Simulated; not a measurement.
# Ru5Tm, a composed functional: a self-consistent calculation at fixed positions

Program: an electronic-structure code (development build), plane waves with its own PAW datasets. The cell is a known structure type with other elements put in, at an estimated volume. It was generated, and needn't be a real material.

## Input

Lengths are in Å, energies in eV and positions fractional. Keys for the starting density, mixing and convergence are left out.

```yaml
crystal:
  lattice:
    - [5.175946, 0.0, 0.0]
    - [-2.587973, 4.482501, 0.0]
    - [0.0, 0.0, 4.177337]
  atoms:
    - { symbol: Ru, position: [0.3333, 0.6667, 0.0] }
    - { symbol: Ru, position: [0.6666, 0.3333, 0.0] }
    - { symbol: Tm, position: [0.0, 0.0, 0.0] }
    - { symbol: Ru, position: [0.5, 0.0, 0.5] }
    - { symbol: Ru, position: [0.5, 0.5, 0.5] }
    - { symbol: Ru, position: [0.0, 0.5, 0.5] }
kpoints:
  mp_grid: { grid: [2, 2, 3], shift: [0, 0, 0] }
magnetization:
  spin_polarized: false
scf:
  occupations: { method: fermi_dirac, width: 0.0583 }
hamiltonian:
  pseudopotentials: { kind: paw }
  xc: { exchange: pbe, correlation: pbe, exx: { coeff: 0.104 } }
basis:
  ecutwfc: 420
```

## Result

The hybrid ran on the mesh above. Its free energy and density were then corrected to a 4×4×4 mesh, by adding the change that a PBE run showed between the two meshes.

- Free energy: -42302.8113 eV per cell, -7050.4685 eV per atom (its zero depends on the PAW datasets)
- Valence electrons: 103
- k-points at the start of the run: 6
- Spin: not polarised

Electrons near each atom are the smooth valence density's integral over a sphere (radii in Å: Ru 1.40, Tm 1.40). The spheres may overlap, only waves up to 11 Å⁻¹ are summed, and the values aren't ionic charges.

| Atom | Electrons |
|---|---|
| Ru 1 | 15.40 |
| Ru 2 | 15.40 |
| Tm 3 | 20.90 |
| Ru 4 | 15.47 |
| Ru 5 | 15.47 |
| Ru 6 | 15.47 |

Long-wave Fourier components of the smooth valence density, as its integral over the cell times exp(-iG·r), in electrons:

| h k l | d, Å | Re | Im |
|---|---|---|---|
| 0 1 0 | 4.482 | -6.22 | 0.00 |
| 1 0 0 | 4.482 | -6.24 | 0.00 |
| 1 -1 0 | 4.482 | -6.24 | 0.00 |
| 0 0 1 | 4.177 | 6.35 | 0.00 |
| 0 1 1 | 3.056 | 15.9 | 0.00 |
| 0 1 -1 | 3.056 | 15.9 | 0.00 |
| 1 0 1 | 3.056 | 15.9 | 0.00 |
| 1 0 -1 | 3.056 | 15.9 | 0.00 |
| 1 -1 1 | 3.056 | 15.9 | 0.00 |
| 1 -1 -1 | 3.056 | 15.9 | 0.00 |
| 1 1 0 | 2.588 | 22.5 | 0.01 |
| 1 -2 0 | 2.588 | 22.5 | 0.01 |
| 2 -1 0 | 2.588 | 22.4 | 0.01 |
| 0 2 0 | 2.241 | 26.6 | 0.00 |

This state isn't known to be the ground state.
